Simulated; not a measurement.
# Li6Co2Cl6, PBE +U: a self-consistent calculation at fixed positions

Program: an electronic-structure code (development build), plane waves with its own PAW datasets. The cell is a known structure type with other elements put in, at an estimated volume. It was generated, and needn't be a real material.

## Input

Lengths are in Å, energies in eV and positions fractional. Keys for the starting density, mixing and convergence are left out.

```yaml
crystal:
  lattice:
    - [6.14659025, 0.0, 0.0]
    - [0.52468727, 6.29174106, 0.0]
    - [0.08565268, 2.92927976, 6.14348149]
  atoms:
    - { symbol: Li, position: [0.4366, 0.2585, 0.7445] }
    - { symbol: Li, position: [0.5634, 0.7415, 0.2555] }
    - { symbol: Co, position: [0.359, 0.1907, 0.3115], spin: 3.0 }
    - { symbol: Co, position: [0.641, 0.8093, 0.6885], spin: -3.0 }
    - { symbol: Li, position: [0.8556, 0.2345, 0.0237] }
    - { symbol: Li, position: [0.1444, 0.7655, 0.9763] }
    - { symbol: Cl, position: [0.3075, 0.923, 0.6242] }
    - { symbol: Cl, position: [0.6925, 0.077, 0.3758] }
    - { symbol: Cl, position: [0.2556, 0.47, 0.3429] }
    - { symbol: Cl, position: [0.7444, 0.53, 0.6571] }
    - { symbol: Cl, position: [0.246, 0.1008, 0.0995] }
    - { symbol: Cl, position: [0.754, 0.8992, 0.9005] }
    - { symbol: Li, position: [0.0629, 0.7683, 0.4444] }
    - { symbol: Li, position: [0.9371, 0.2317, 0.5556] }
kpoints:
  mp_grid: { grid: [3, 3, 3], shift: [0.0, 0.0, 0.0] }
magnetization:
  spin_polarized: true
scf:
  occupations: { method: methfessel_paxton, width: 0.2623 }
hamiltonian:
  pseudopotentials: { kind: paw }
  xc: pbe
  hubbard:
    projectors: all-electron-ortho-atomic
    sites: [{ species: Co, l: d, u: 6.34, j: 0.41 }]
basis:
  ecutwfc: 420
```

## Result

- Free energy: -17960.2839 eV per cell, -1282.8774 eV per atom (its zero depends on the PAW datasets)
- Energy extrapolated to zero smearing: -17960.2877 eV per cell
- Valence electrons: 94
- k-points at the start of the run: 14
- Spin: collinear
- Total spin moment of the cell: about -0.1 μB

Electrons near each atom are the smooth valence density's integral over a sphere (radii in Å: Li 1.40, Co 1.39, Cl 1.28). The spheres may overlap, only waves up to 11 Å⁻¹ are summed, and the values aren't ionic charges. The spin moments are the program's own, from other spheres that don't overlap.

| Atom | Electrons | Spin moment, μB |
|---|---|---|
| Li 1 | 2.53 | 0.00 |
| Li 2 | 2.53 | 0.00 |
| Co 3 | 18.31 | 0.82 |
| Co 4 | 18.30 | -0.89 |
| Li 5 | 2.66 | 0.00 |
| Li 6 | 2.66 | 0.00 |
| Cl 7 | 6.57 | 0.00 |
| Cl 8 | 6.57 | -0.01 |
| Cl 9 | 6.63 | 0.00 |
| Cl 10 | 6.63 | -0.01 |
| Cl 11 | 6.62 | 0.00 |
| Cl 12 | 6.62 | -0.01 |
| Li 13 | 2.63 | 0.00 |
| Li 14 | 2.63 | 0.00 |

Long-wave Fourier components of the smooth valence density, as its integral over the cell times exp(-iG·r), in electrons:

| h k l | d, Å | Re | Im |
|---|---|---|---|
| 0 0 1 | 6.144 | -17.2 | -0.01 |
| 1 0 0 | 6.123 | -21.2 | -0.01 |
| 0 1 0 | 5.679 | 20.5 | -0.01 |
| 0 1 1 | 5.519 | -28.3 | 0.00 |
| 1 0 -1 | 4.394 | 36.3 | 0.00 |
| 1 1 0 | 4.355 | -29.6 | 0.00 |
| 1 0 1 | 4.282 | -18.2 | 0.00 |
| 1 1 1 | 4.229 | 23.1 | 0.00 |
| 1 -1 0 | 3.996 | 12.5 | 0.00 |
| 1 -1 -1 | 3.982 | 13.9 | 0.00 |
| 0 1 -1 | 3.489 | 27.2 | 0.00 |
| 0 1 2 | 3.378 | 13.6 | 0.00 |
| 0 2 1 | 3.144 | -20.8 | 0.01 |
| 1 1 -1 | 3.123 | -5.42 | -0.01 |

This state isn't known to be the ground state.
